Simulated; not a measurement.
# CaRhAl4Si2, r2SCAN +U: a self-consistent calculation at fixed positions

Program: an electronic-structure code (development build), plane waves with its own PAW datasets. The cell is a known structure type with other elements put in, at an estimated volume. It was generated, and needn't be a real material.

## Input

Lengths are in Å, energies in eV and positions fractional. Keys for the starting density, mixing and convergence are left out.

```yaml
crystal:
  lattice:
    - [4.110397, 0.0, 0.0]
    - [0.0, 4.110397, 0.0]
    - [0.0, 0.0, 8.158785]
  atoms:
    - { symbol: Ca, position: [0.0, 0.0, 0.5] }
    - { symbol: Rh, position: [0.0, 0.0, 0.0] }
    - { symbol: Al, position: [0.0, 0.5, 0.168] }
    - { symbol: Al, position: [0.5, 0.0, 0.168] }
    - { symbol: Al, position: [0.0, 0.5, 0.832] }
    - { symbol: Al, position: [0.5, 0.0, 0.832] }
    - { symbol: Si, position: [0.5, 0.5, 0.3574] }
    - { symbol: Si, position: [0.5, 0.5, 0.6426] }
kpoints:
  mp_grid: { grid: [5, 5, 3], shift: [0.5, 0.5, 0.0] }
magnetization:
  spin_polarized: false
scf:
  occupations: { method: fermi_dirac }
  lower_state_search: "off"
hamiltonian:
  pseudopotentials: { kind: paw }
  xc: r2scan
  hubbard:
    projectors: all-electron-ortho-atomic
    sites: [{ species: Rh, l: d, u_eff: 0.9 }]
basis:
  ecutwfc: 500
```

## Result

- Free energy: -11680.7184 eV per cell, -1460.0898 eV per atom (its zero depends on the PAW datasets)
- Energy extrapolated to zero smearing: -11680.6849 eV per cell
- Valence electrons: 47
- k-points at the start of the run: 12
- Spin: not polarised

Electrons near each atom are the smooth valence density's integral over a sphere (radii in Å: Ca 1.40, Rh 1.40, Al 1.40, Si 1.40). The spheres may overlap, only waves up to 11 Å⁻¹ are summed, and the values aren't ionic charges.

| Atom | Electrons |
|---|---|
| Ca 1 | 8.48 |
| Rh 2 | 16.85 |
| Al 3 | 2.34 |
| Al 4 | 2.34 |
| Al 5 | 2.34 |
| Al 6 | 2.34 |
| Si 7 | 3.58 |
| Si 8 | 3.58 |

Eigenvalues of the Hubbard occupation matrices (for one spin):

- Rh 2 4d: 0.83 0.83 0.85 0.88 0.91

Long-wave Fourier components of the smooth valence density, as its integral over the cell times exp(-iG·r), in electrons:

| h k l | d, Å | Re | Im |
|---|---|---|---|
| 0 0 1 | 8.159 | 7.50 | 0.00 |
| 0 1 0 | 4.110 | 16.1 | 0.00 |
| 1 0 0 | 4.110 | 16.1 | 0.00 |
| 0 0 2 | 4.079 | 16.8 | 0.00 |
| 0 1 1 | 3.671 | 8.21 | 0.00 |
| 0 1 -1 | 3.671 | 8.21 | 0.00 |
| 1 0 1 | 3.671 | 8.21 | 0.00 |
| 1 0 -1 | 3.671 | 8.21 | 0.00 |
| 1 1 0 | 2.906 | 16.1 | 0.00 |
| 1 -1 0 | 2.906 | 16.1 | 0.00 |
| 0 1 2 | 2.896 | 16.3 | 0.00 |
| 0 1 -2 | 2.896 | 16.3 | 0.00 |
| 1 0 2 | 2.896 | 16.3 | 0.00 |
| 1 0 -2 | 2.896 | 16.3 | 0.00 |

This state isn't known to be the ground state.
